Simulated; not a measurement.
# BeCuO3, PBE0: a self-consistent calculation at fixed positions

Program: an electronic-structure code (development build), plane waves with its own PAW datasets. The cell is a known structure type with other elements put in, at an estimated volume. It was generated, and needn't be a real material.

## Input

Lengths are in Å, energies in eV and positions fractional. Keys for the starting density, mixing and convergence are left out.

```yaml
crystal:
  lattice:
    - [3.36749151, 0.0, 0.0]
    - [0.00905364, 3.36748348, 0.0]
    - [0.00905364, 0.00902856, 3.36746643]
  atoms:
    - { symbol: Be, position: [0.0, 0.0, 0.0] }
    - { symbol: Cu, position: [0.4864, 0.4864, 0.4864], spin: 1.0 }
    - { symbol: O, position: [0.5093, 0.5093, 0.0181] }
    - { symbol: O, position: [0.0181, 0.5093, 0.5093] }
    - { symbol: O, position: [0.5093, 0.0181, 0.5093] }
kpoints:
  mp_grid: { grid: [5, 5, 5], shift: [0, 0, 0] }
magnetization:
  spin_polarized: true
scf:
  occupations: { method: fermi_dirac, width: 0.0176 }
hamiltonian:
  pseudopotentials: { kind: paw }
  xc: pbe0
basis:
  ecutwfc: 420
```

## Result

- Free energy: -8407.0863 eV per cell, -1681.4173 eV per atom (its zero depends on the PAW datasets)
- Energy extrapolated to zero smearing: -8407.0861 eV per cell
- Valence electrons: 39
- k-points at the start of the run: 19
- Spin: collinear, with every site's spin moment under 0.01 μB

Electrons near each atom are the smooth valence density's integral over a sphere (radii in Å: Be 1.31, Cu 1.40, O 0.95). The spheres may overlap, only waves up to 11 Å⁻¹ are summed, and the values aren't ionic charges.

| Atom | Electrons |
|---|---|
| Be 1 | 1.04 |
| Cu 2 | 23.48 |
| O 3 | 5.98 |
| O 4 | 5.98 |
| O 5 | 5.98 |

Long-wave Fourier components of the smooth valence density, as its integral over the cell times exp(-iG·r), in electrons:

| h k l | d, Å | Re | Im |
|---|---|---|---|
| 1 0 0 | 3.368 | -19.3 | -1.25 |
| 0 0 1 | 3.368 | -19.3 | -1.25 |
| 0 1 0 | 3.368 | -19.3 | -1.25 |
| 0 1 1 | 2.384 | 8.79 | 3.05 |
| 1 0 1 | 2.384 | 8.79 | 3.05 |
| 1 1 0 | 2.384 | 8.79 | 3.05 |
| 1 0 -1 | 2.378 | 8.88 | 0.00 |
| 1 -1 0 | 2.378 | 8.88 | 0.00 |
| 0 1 -1 | 2.378 | 8.88 | 0.00 |
| 1 1 1 | 1.949 | -2.15 | -4.82 |
| 1 1 -1 | 1.942 | -2.28 | -1.62 |
| 1 -1 1 | 1.942 | -2.28 | -1.62 |
| 1 -1 -1 | 1.942 | -2.28 | 1.62 |
| 2 0 0 | 1.684 | 16.3 | 0.59 |

This state isn't known to be the ground state.
